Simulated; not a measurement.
# Ba4Ge2Ga2N, PBE: a self-consistent calculation at fixed positions

Program: an electronic-structure code (development build), plane waves with its own PAW datasets. The cell is a crystal's, with a point defect. It was generated, and needn't be a real material.

## Input

Lengths are in Å, energies in eV and positions fractional. Keys for the starting density, mixing and convergence are left out.

```yaml
crystal:
  lattice:
    - [7.185961, 0.074432, 0.013559]
    - [0.043228, 4.059614, 0.005476]
    - [-2.969669, -0.019468, 8.638953]
  atoms:
    - { symbol: Ba, position: [0.78291, 0.268448, 0.996517] }
    - { symbol: Ba, position: [0.249849, 0.733514, 0.975401] }
    - { symbol: Ba, position: [0.786668, 0.265703, 0.597616] }
    - { symbol: Ba, position: [0.157662, 0.75716, 0.389424] }
    - { symbol: Ge, position: [0.342457, 0.262919, 0.710051] }
    - { symbol: Ge, position: [0.651693, 0.731878, 0.276874] }
    - { symbol: Ga, position: [0.45334, 0.193365, 0.21706] }
    - { symbol: Ga, position: [0.536797, 0.736178, 0.727485] }
    - { symbol: "N", position: [0.174745, 0.253431, 0.153084] }
kpoints:
  mp_grid: { grid: [3, 5, 2], shift: [0.5, 0.0, 0.5] }
magnetization:
  spin_polarized: false
scf:
  occupations: { method: fermi_dirac, width: 0.011 }
  lower_state_search: "off"
hamiltonian:
  pseudopotentials: { kind: paw }
  xc: pbe
total_charge: 1
basis:
  ecutwfc: 420
```

## Result

- Free energy: -40350.9081 eV per cell, -4483.4342 eV per atom (its zero depends on the PAW datasets)
- Energy extrapolated to zero smearing: -40350.9072 eV per cell
- Valence electrons: 98
- k-points at the start of the run: 15
- Spin: not polarised

Electrons near each atom are the smooth valence density's integral over a sphere (radii in Å: Ba 1.40, Ge 1.40, Ga 1.40, N 1.02). The spheres may overlap, only waves up to 11 Å⁻¹ are summed, and the values aren't ionic charges.

| Atom | Electrons |
|---|---|
| Ba 1 | 7.39 |
| Ba 2 | 7.45 |
| Ba 3 | 7.37 |
| Ba 4 | 7.32 |
| Ge 5 | 12.98 |
| Ge 6 | 13.02 |
| Ga 7 | 12.47 |
| Ga 8 | 12.16 |
| N 9 | 4.70 |

Long-wave Fourier components of the smooth valence density, as its integral over the cell times exp(-iG·r), in electrons:

| h k l | d, Å | Re | Im |
|---|---|---|---|
| 0 0 1 | 8.645 | 1.50 | -3.14 |
| 1 0 0 | 6.799 | -28.0 | -4.35 |
| 1 0 -1 | 6.453 | -3.35 | -0.56 |
| 1 0 1 | 4.662 | 5.31 | -6.43 |
| 1 0 -2 | 4.337 | 33.4 | -5.41 |
| 0 0 2 | 4.322 | -28.7 | -11.0 |
| 0 1 0 | 4.059 | -1.02 | -3.40 |
| 0 1 1 | 3.678 | 4.15 | -8.98 |
| 0 1 -1 | 3.670 | -3.32 | -0.28 |
| 2 0 -1 | 3.583 | 13.0 | 2.61 |
| 1 1 0 | 3.517 | -10.6 | -4.32 |
| 1 1 -1 | 3.464 | -2.20 | -7.51 |
| 1 -1 0 | 3.454 | 8.00 | 0.36 |
| 1 -1 -1 | 3.409 | 4.45 | 0.61 |

This state isn't known to be the ground state.
